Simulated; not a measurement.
# Ba2Sb4, PBE: a self-consistent calculation at fixed positions

Program: an electronic-structure code (development build), plane waves with its own PAW datasets. The cell is strained, with displaced atoms. It was generated, and needn't be a real material.

## Input

Lengths are in Å, energies in eV and positions fractional. Keys for the starting density, mixing and convergence are left out.

```yaml
crystal:
  lattice:
    - [5.316501, -0.05509, 0.059359]
    - [-0.046363, 4.443302, -0.036874]
    - [-1.834191, -0.0581, 9.554265]
  atoms:
    - { symbol: Ba, position: [0.409047, 0.233348, 0.278412] }
    - { symbol: Ba, position: [0.556497, 0.839138, 0.687092] }
    - { symbol: Sb, position: [0.844327, 0.259651, 0.009217] }
    - { symbol: Sb, position: [0.156315, 0.743759, 0.98419] }
    - { symbol: Sb, position: [0.0264, 0.306074, 0.610528] }
    - { symbol: Sb, position: [0.98244, 0.706207, 0.401977] }
kpoints:
  mp_grid: { grid: [4, 4, 2], shift: [0.0, 0.0, 0.0] }
magnetization:
  spin_polarized: false
scf:
  occupations: { method: gaussian, width: 0.0234 }
  lower_state_search: "off"
hamiltonian:
  pseudopotentials: { kind: paw }
  xc: pbe
basis:
  ecutwfc: 420
```

## Result

- Free energy: -37840.9391 eV per cell, -6306.8232 eV per atom (its zero depends on the PAW datasets)
- Energy extrapolated to zero smearing: -37840.9391 eV per cell
- Valence electrons: 80
- k-points at the start of the run: 20
- Spin: not polarised

Electrons near each atom are the smooth valence density's integral over a sphere (radii in Å: Ba 1.40, Sb 1.40). The spheres may overlap, only waves up to 11 Å⁻¹ are summed, and the values aren't ionic charges.

| Atom | Electrons |
|---|---|
| Ba 1 | 7.35 |
| Ba 2 | 7.36 |
| Sb 3 | 13.10 |
| Sb 4 | 13.09 |
| Sb 5 | 13.13 |
| Sb 6 | 13.12 |

Long-wave Fourier components of the smooth valence density, as the integral over the cell of the density times exp(-iG·r), in electrons:

| h k l | d, Å | Re | Im |
|---|---|---|---|
| 0 0 1 | 9.573 | 0.83 | 0.93 |
| 1 0 0 | 5.231 | 26.4 | -1.99 |
| 1 0 -1 | 4.978 | -0.54 | -0.48 |
| 0 0 2 | 4.787 | 19.3 | -1.76 |
| 0 1 0 | 4.442 | -4.57 | -0.56 |
| 1 0 1 | 4.281 | -3.75 | 0.88 |
| 0 1 -1 | 4.054 | 1.30 | -2.89 |
| 0 1 1 | 4.005 | 4.90 | -0.22 |
| 1 0 -2 | 3.893 | 22.2 | -0.51 |
| 1 -1 0 | 3.426 | -19.4 | 0.20 |
| 1 1 0 | 3.348 | 1.44 | 1.04 |
| 1 -1 -1 | 3.337 | 4.08 | 2.59 |
| 1 1 -1 | 3.292 | 8.80 | 0.40 |
| 0 1 -2 | 3.283 | 12.6 | 3.25 |

This state isn't known to be the ground state.
